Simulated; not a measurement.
# Sn4Pd4Sm4, PBE: a self-consistent calculation at fixed positions

Program: an electronic-structure code (development build), plane waves with its own PAW datasets. The cell is strained, with displaced atoms. It was generated, and needn't be a real material.

## Input

Lengths are in Å, energies in eV and positions fractional. Keys for the starting density, mixing and convergence are left out.

```yaml
crystal:
  lattice:
    - [7.421685, 0.025744, 0.010753]
    - [0.016293, 4.646892, -0.012556]
    - [0.011663, -0.021518, 8.076696]
  atoms:
    - { symbol: Sn, position: [0.292019, 0.252257, 0.407442] }
    - { symbol: Sn, position: [0.20415, 0.743447, 0.915249] }
    - { symbol: Sn, position: [0.803048, 0.226505, 0.100585] }
    - { symbol: Sn, position: [0.704006, 0.748649, 0.58036] }
    - { symbol: Pd, position: [0.204711, 0.250382, 0.075725] }
    - { symbol: Pd, position: [0.317175, 0.760296, 0.590509] }
    - { symbol: Pd, position: [0.678812, 0.250786, 0.408958] }
    - { symbol: Pd, position: [0.793416, 0.778061, 0.898407] }
    - { symbol: Sm, position: [0.979987, 0.263465, 0.693858] }
    - { symbol: Sm, position: [0.494455, 0.760579, 0.195179] }
    - { symbol: Sm, position: [0.491077, 0.256776, 0.785125] }
    - { symbol: Sm, position: [0.98548, 0.767693, 0.301565] }
kpoints:
  mp_grid: { grid: [3, 4, 3], shift: [0.0, 0.0, 0.5] }
magnetization:
  spin_polarized: false
scf:
  occupations: { method: fermi_dirac }
  lower_state_search: "off"
hamiltonian:
  pseudopotentials: { kind: paw }
  xc: pbe
basis:
  ecutwfc: 420
```

## Result

- Free energy: -84958.3728 eV per cell, -7079.8644 eV per atom (its zero depends on the PAW datasets)
- Energy extrapolated to zero smearing: -84956.7812 eV per cell
- Valence electrons: 192
- k-points at the start of the run: 19
- Spin: not polarised

Electrons near each atom are the smooth valence density's integral over a sphere (radii in Å: Sn 1.40, Pd 1.40, Sm 1.40). The spheres may overlap, only waves up to 11 Å⁻¹ are summed, and the values aren't ionic charges.

| Atom | Electrons |
|---|---|
| Sn 1 | 12.39 |
| Sn 2 | 12.40 |
| Sn 3 | 12.39 |
| Sn 4 | 12.47 |
| Pd 5 | 17.33 |
| Pd 6 | 17.31 |
| Pd 7 | 17.37 |
| Pd 8 | 17.30 |
| Sm 9 | 13.67 |
| Sm 10 | 13.68 |
| Sm 11 | 13.68 |
| Sm 12 | 13.70 |

Long-wave Fourier components of the smooth valence density, as the integral over the cell of the density times exp(-iG·r), in electrons:

| h k l | d, Å | Re | Im |
|---|---|---|---|
| 0 0 1 | 8.077 | -1.95 | 0.73 |
| 1 0 0 | 7.421 | -4.19 | 1.40 |
| 1 0 1 | 5.473 | 14.1 | -3.85 |
| 1 0 -1 | 5.457 | 14.2 | -3.04 |
| 0 1 0 | 4.647 | 4.99 | -0.19 |
| 0 0 2 | 4.038 | 5.78 | -0.83 |
| 0 1 -1 | 4.037 | 12.2 | 2.68 |
| 0 1 1 | 4.018 | -7.46 | -1.78 |
| 1 1 0 | 3.951 | -0.76 | 2.84 |
| 1 -1 0 | 3.926 | 2.27 | 3.84 |
| 2 0 0 | 3.711 | -31.4 | 6.01 |
| 1 1 -1 | 3.553 | -11.6 | 3.73 |
| 1 0 2 | 3.551 | -12.0 | -3.99 |
| 1 1 1 | 3.545 | -9.36 | 0.92 |

This state isn't known to be the ground state. Spin polarisation was switched off, and a magnetic state may lie much lower.
